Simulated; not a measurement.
# VLu, r2SCAN: a self-consistent calculation at fixed positions

Program: an electronic-structure code (development build), plane waves with its own PAW datasets. The system is an isolated atom, molecule or cluster in a periodic box.

## Input

Lengths are in Å, energies in eV and positions fractional. Keys for the starting density, mixing and convergence are left out.

```yaml
crystal:
  lattice:
    - [10.291659, 0.0, 0.0]
    - [0.0, 13.913731, 0.0]
    - [0.0, 0.0, 13.089823]
  atoms:
    - { symbol: V, position: [0.494282228, 0.646219978, 0.388639781], spin: 3.0 }
    - { symbol: Lu, position: [0.505717772, 0.353780022, 0.611360219], spin: -1.0 }
kpoints:
  mp_grid: { grid: [1, 1, 1], shift: [0.0, 0.0, 0.0] }
magnetization:
  spin_polarized: true
scf:
  occupations: { method: gaussian, width: 0.0317 }
hamiltonian:
  pseudopotentials: { kind: paw }
  xc: r2scan
basis:
  ecutwfc: 500
```

## Result

- Free energy: -17651.9233 eV per cell, -8825.9617 eV per atom (its zero depends on the PAW datasets)
- Energy extrapolated to zero smearing: -17651.9233 eV per cell
- Valence electrons: 38
- k-points at the start of the run: 1
- Spin: collinear
- Total spin moment of the cell: about 4.0 μB

Electrons near each atom are the smooth valence density's integral over a sphere (radii in Å: V 1.40, Lu 1.40). The spheres may overlap, only waves up to 11 Å⁻¹ are summed, and the values aren't ionic charges. The spin moments are the program's own, from other spheres that don't overlap.

| Atom | Electrons | Spin moment, μB |
|---|---|---|
| V 1 | 11.69 | 4.59 |
| Lu 2 | 22.70 | -0.81 |

Long-wave Fourier components of the smooth valence density, as its integral over the cell times exp(-iG·r), in electrons:

| h k l | d, Å | Re | Im |
|---|---|---|---|
| 0 1 0 | 13.914 | -22.5 | -9.23 |
| 0 0 1 | 13.090 | -28.3 | 7.47 |
| 1 0 0 | 10.292 | -36.2 | 0.41 |
| 0 1 1 | 9.534 | 35.2 | 2.48 |
| 0 1 -1 | 9.534 | -1.64 | 11.3 |
| 1 1 0 | 8.274 | 22.5 | 8.64 |
| 1 -1 0 | 8.274 | 20.5 | -9.12 |
| 1 0 1 | 8.091 | 26.2 | -7.49 |
| 1 0 -1 | 8.091 | 27.8 | 6.88 |
| 1 1 1 | 6.994 | -33.9 | -2.00 |
| 1 1 -1 | 6.994 | 0.32 | -10.9 |
| 1 -1 1 | 6.994 | 2.79 | 10.9 |
| 1 -1 -1 | 6.994 | -33.4 | 2.78 |
| 0 2 0 | 6.957 | -9.03 | 10.6 |

This state isn't known to be the ground state.
